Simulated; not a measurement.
# K2H8In2, a composed functional: a self-consistent calculation at fixed positions

Program: an electronic-structure code (development build), plane waves with its own PAW datasets. The cell is a known structure type with other elements put in, then strained and with its atoms displaced. It was generated, and needn't be a real material.

## Input

Lengths are in Å, energies in eV and positions fractional. Keys for the starting density, mixing and convergence are left out.

```yaml
crystal:
  lattice:
    - [0.000373, 5.677221, 0.023712]
    - [5.728116, 0.000373, 0.001242]
    - [2.862799, 2.811213, -6.668874]
  atoms:
    - { symbol: K, position: [0.376164, 0.116245, 0.751533] }
    - { symbol: K, position: [0.633406, 0.886621, 0.24979] }
    - { symbol: H, position: [0.890639, 0.777349, 0.919193] }
    - { symbol: H, position: [0.298564, 0.190241, 0.404061] }
    - { symbol: H, position: [0.694517, 0.269009, 0.916028] }
    - { symbol: H, position: [0.801584, 0.383395, 0.419209] }
    - { symbol: H, position: [0.099043, 0.190673, 0.092232] }
    - { symbol: H, position: [0.732176, 0.817099, 0.586145] }
    - { symbol: H, position: [0.304517, 0.708738, 0.117167] }
    - { symbol: H, position: [0.215798, 0.619058, 0.577325] }
    - { symbol: In, position: [0.906856, 0.617812, 0.739707] }
    - { symbol: In, position: [0.116483, 0.363602, 0.25883] }
kpoints:
  mp_grid: { grid: [4, 4, 3], shift: [0.0, 0.0, 0.5] }
magnetization:
  spin_polarized: false
scf:
  occupations: { method: fermi_dirac, width: 0.0485 }
  lower_state_search: "off"
hamiltonian:
  pseudopotentials: { kind: paw }
  xc: { exchange: pbe, correlation: lda }
basis:
  ecutwfc: 420
```

## Result

- Free energy: -14556.9466 eV per cell, -1213.0789 eV per atom (its zero depends on the PAW datasets)
- Energy extrapolated to zero smearing: -14556.9466 eV per cell
- Valence electrons: 52
- k-points at the start of the run: 26
- Spin: not polarised

Electrons near each atom are the smooth valence density's integral over a sphere (radii in Å: K 1.40, H 0.66, In 1.40). The spheres may overlap, only waves up to 11 Å⁻¹ are summed, and the values aren't ionic charges.

| Atom | Electrons |
|---|---|
| K 1 | 7.80 |
| K 2 | 7.81 |
| H 3 | 0.65 |
| H 4 | 0.67 |
| H 5 | 0.63 |
| H 6 | 0.67 |
| H 7 | 0.64 |
| H 8 | 0.65 |
| H 9 | 0.64 |
| H 10 | 0.68 |
| In 11 | 11.51 |
| In 12 | 11.52 |

Long-wave Fourier components of the smooth valence density, as its integral over the cell times exp(-iG·r), in electrons:

| h k l | d, Å | Re | Im |
|---|---|---|---|
| 0 0 1 | 6.681 | -1.35 | -0.33 |
| 0 1 0 | 5.266 | -4.53 | -0.92 |
| 0 1 1 | 5.264 | -5.40 | -1.07 |
| 1 0 0 | 5.241 | 7.79 | -0.83 |
| 1 0 1 | 5.210 | -4.82 | 0.78 |
| 1 1 1 | 4.032 | -0.78 | -0.25 |
| 1 -1 0 | 4.032 | -2.74 | 0.25 |
| 1 0 -1 | 3.518 | 3.49 | -0.44 |
| 0 1 -1 | 3.517 | 7.30 | 0.63 |
| 0 1 2 | 3.515 | 6.96 | 0.87 |
| 1 0 2 | 3.490 | -5.81 | 0.82 |
| 1 1 0 | 3.462 | -27.8 | 0.88 |
| 1 -1 -1 | 3.461 | -27.8 | 2.33 |
| 1 -1 1 | 3.444 | 28.0 | -2.42 |

This state isn't known to be the ground state.
